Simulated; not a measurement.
# In, r2SCAN: a self-consistent calculation at fixed positions

Program: an electronic-structure code (development build), plane waves with its own PAW datasets. The system is an isolated atom, molecule or cluster in a periodic box.

## Input

Lengths are in Å, energies in eV and positions fractional. Keys for the starting density, mixing and convergence are left out.

```yaml
crystal:
  lattice:
    - [9.712744, 0.0, 0.0]
    - [0.0, 9.647455, 0.0]
    - [0.0, 0.0, 10.33107]
  atoms:
    - { symbol: In, position: [0.539782, 0.094999, 0.067432] }
kpoints:
  mp_grid: { grid: [1, 1, 1], shift: [0.0, 0.0, 0.0] }
magnetization:
  spin_polarized: false
scf:
  occupations: { method: fermi_dirac }
  lower_state_search: "off"
hamiltonian:
  pseudopotentials: { kind: paw }
  xc: r2scan
basis:
  ecutwfc: 500
```

## Result

- Free energy: -5609.1817 eV per cell, -5609.1817 eV per atom (its zero depends on the PAW datasets)
- Energy extrapolated to zero smearing: -5609.0467 eV per cell
- Valence electrons: 13
- k-points at the start of the run: 1
- Spin: not polarised

Electrons near each atom are the smooth valence density's integral over a sphere (radii in Å: In 1.40). The spheres may overlap, only waves up to 11 Å⁻¹ are summed, and the values aren't ionic charges.

| Atom | Electrons |
|---|---|
| In 1 | 11.23 |

Long-wave Fourier components of the smooth valence density, as its integral over the cell times exp(-iG·r), in electrons:

| h k l | d, Å | Re | Im |
|---|---|---|---|
| 0 0 1 | 10.331 | 11.1 | -5.02 |
| 1 0 0 | 9.713 | -11.8 | 3.00 |
| 0 1 0 | 9.648 | 10.0 | -6.82 |
| 1 0 1 | 7.076 | -8.96 | 7.16 |
| 1 0 -1 | 7.076 | -11.3 | -1.98 |
| 0 1 1 | 7.051 | 5.99 | -9.78 |
| 0 1 -1 | 7.051 | 11.3 | -1.98 |
| 1 1 0 | 6.845 | -7.54 | 8.54 |
| 1 -1 0 | 6.845 | -10.7 | -3.87 |
| 1 1 1 | 5.706 | -3.20 | 10.3 |
| 1 1 -1 | 5.706 | -9.86 | 4.44 |
| 1 -1 1 | 5.706 | -10.8 | 0.83 |
| 1 -1 -1 | 5.706 | -7.76 | -7.53 |
| 0 0 2 | 5.165 | 6.89 | -7.80 |

This state isn't known to be the ground state.
